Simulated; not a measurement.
# Pt3Bi, r2SCAN: a self-consistent calculation at fixed positions

Program: an electronic-structure code (development build), plane waves with its own PAW datasets. The cell is a known structure type with other elements put in, then strained and with its atoms displaced. It was generated, and needn't be a real material.

## Input

Lengths are in Å, energies in eV and positions fractional. Keys for the starting density, mixing and convergence are left out.

```yaml
crystal:
  lattice:
    - [4.03644, 0.001782, 0.007827]
    - [0.001782, 4.021534, -0.034369]
    - [0.007827, -0.034369, 4.014719]
  atoms:
    - { symbol: Pt, position: [0.977375, 0.542209, 0.555896] }
    - { symbol: Pt, position: [0.500061, 0.009547, 0.509364] }
    - { symbol: Pt, position: [0.558844, 0.456079, 0.986241] }
    - { symbol: Bi, position: [0.97163, 0.005301, 0.967109] }
kpoints:
  mp_grid: { grid: [5, 5, 5], shift: [0.0, 0.0, 0.0] }
magnetization:
  spin_polarized: false
scf:
  occupations: { method: fermi_dirac, width: 0.0492 }
  lower_state_search: "off"
hamiltonian:
  pseudopotentials: { kind: paw }
  xc: r2scan
basis:
  ecutwfc: 500
```

## Result

- Free energy: -50019.2027 eV per cell, -12504.8007 eV per atom (its zero depends on the PAW datasets)
- Energy extrapolated to zero smearing: -50019.1896 eV per cell
- Valence electrons: 69
- k-points at the start of the run: 63
- Spin: not polarised

Electrons near each atom are the smooth valence density's integral over a sphere (radii in Å: Pt 1.40, Bi 1.40). The spheres may overlap, only waves up to 11 Å⁻¹ are summed, and the values aren't ionic charges.

| Atom | Electrons |
|---|---|
| Pt 1 | 17.37 |
| Pt 2 | 17.23 |
| Pt 3 | 17.39 |
| Bi 4 | 13.26 |

Long-wave Fourier components of the smooth valence density, as its integral over the cell times exp(-iG·r), in electrons:

| h k l | d, Å | Re | Im |
|---|---|---|---|
| 1 0 0 | 4.036 | -2.74 | 8.62 |
| 0 1 0 | 4.021 | -2.39 | -1.29 |
| 0 0 1 | 4.014 | -2.77 | 8.69 |
| 0 1 -1 | 2.865 | -3.02 | -2.85 |
| 1 0 1 | 2.852 | -2.84 | 7.28 |
| 1 1 0 | 2.850 | -2.97 | 2.02 |
| 1 -1 0 | 2.847 | -4.36 | -9.50 |
| 1 0 -1 | 2.841 | -0.65 | 0.06 |
| 0 1 1 | 2.817 | -4.22 | -7.17 |
| 1 -1 1 | 2.339 | 28.5 | -1.64 |
| 1 1 -1 | 2.334 | 29.9 | 0.03 |
| 1 1 1 | 2.314 | 28.5 | -2.85 |
| 1 -1 -1 | 2.306 | 25.3 | 1.13 |
| 2 0 0 | 2.018 | 21.7 | -1.03 |

This state isn't known to be the ground state.
